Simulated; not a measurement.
# F11Hf2VNa, r2SCAN: a self-consistent calculation at fixed positions

Program: an electronic-structure code (development build), plane waves with its own PAW datasets. The cell is strained, with displaced atoms. It was generated, and needn't be a real material.

## Input

Lengths are in Å, energies in eV and positions fractional. Keys for the starting density, mixing and convergence are left out.

```yaml
crystal:
  lattice:
    - [4.649245, 3.449084, 0.002988]
    - [4.652989, -3.454127, -0.002955]
    - [3.477069, -0.007993, -7.104829]
  atoms:
    - { symbol: F, position: [0.270801, 0.277425, 0.884473] }
    - { symbol: F, position: [0.765042, 0.736878, 0.111888] }
    - { symbol: Hf, position: [0.516732, 0.481051, 0.754876] }
    - { symbol: Hf, position: [0.493599, 0.488334, 0.24351] }
    - { symbol: V, position: [0.016496, 0.003966, 0.495245] }
    - { symbol: F, position: [0.508915, 0.475875, 0.506084] }
    - { symbol: F, position: [0.226549, 0.806645, 0.702529] }
    - { symbol: F, position: [0.194848, 0.770069, 0.328498] }
    - { symbol: F, position: [0.815474, 0.205301, 0.297616] }
    - { symbol: F, position: [0.80171, 0.21663, 0.686784] }
    - { symbol: F, position: [0.314727, 0.638701, 0.004819] }
    - { symbol: F, position: [0.679307, 0.352659, 0.971947] }
    - { symbol: Na, position: [0.017665, 0.999599, 0.999965] }
    - { symbol: F, position: [0.259515, 0.266954, 0.364739] }
    - { symbol: F, position: [0.773863, 0.752894, 0.621353] }
kpoints:
  mp_grid: { grid: [4, 4, 3], shift: [0.0, 0.0, 0.0] }
magnetization:
  spin_polarized: false
scf:
  occupations: { method: fermi_dirac }
  lower_state_search: "off"
hamiltonian:
  pseudopotentials: { kind: paw }
  xc: r2scan
basis:
  ecutwfc: 500
```

## Result

- Free energy: -44799.3819 eV per cell, -2986.6255 eV per atom (its zero depends on the PAW datasets)
- Energy extrapolated to zero smearing: -44799.1810 eV per cell
- Valence electrons: 151
- k-points at the start of the run: 26
- Spin: not polarised

Electrons near each atom are the smooth valence density's integral over a sphere (radii in Å: F 0.96, Hf 1.40, V 1.40, Na 1.40). The spheres may overlap, only waves up to 11 Å⁻¹ are summed, and the values aren't ionic charges.

| Atom | Electrons |
|---|---|
| F 1 | 6.80 |
| F 2 | 6.72 |
| Hf 3 | 24.39 |
| Hf 4 | 24.01 |
| V 5 | 12.06 |
| F 6 | 6.83 |
| F 7 | 6.74 |
| F 8 | 6.76 |
| F 9 | 6.75 |
| F 10 | 6.80 |
| F 11 | 6.76 |
| F 12 | 6.78 |
| Na 13 | 8.34 |
| F 14 | 6.81 |
| F 15 | 6.74 |

Long-wave Fourier components of the smooth valence density, as its integral over the cell times exp(-iG·r), in electrons:

| h k l | d, Å | Re | Im |
|---|---|---|---|
| 0 0 1 | 7.105 | -3.83 | 0.94 |
| 0 1 0 | 5.322 | -35.7 | -5.41 |
| 1 0 0 | 5.321 | -28.9 | -0.66 |
| 0 1 1 | 4.986 | -8.06 | 0.31 |
| 1 0 1 | 4.976 | -11.0 | -2.42 |
| 1 1 1 | 4.589 | -1.58 | 2.65 |
| 1 1 0 | 4.178 | 75.8 | 4.29 |
| 1 0 -1 | 3.783 | -1.80 | 2.41 |
| 0 1 -1 | 3.780 | -8.83 | 0.01 |
| 1 1 2 | 3.597 | -25.5 | 0.84 |
| 0 0 2 | 3.552 | -20.1 | 2.06 |
| 1 -1 0 | 3.452 | 56.5 | -7.49 |
| 0 1 2 | 3.434 | 58.1 | 3.41 |
| 1 0 2 | 3.428 | 60.5 | -2.94 |

This state isn't known to be the ground state.
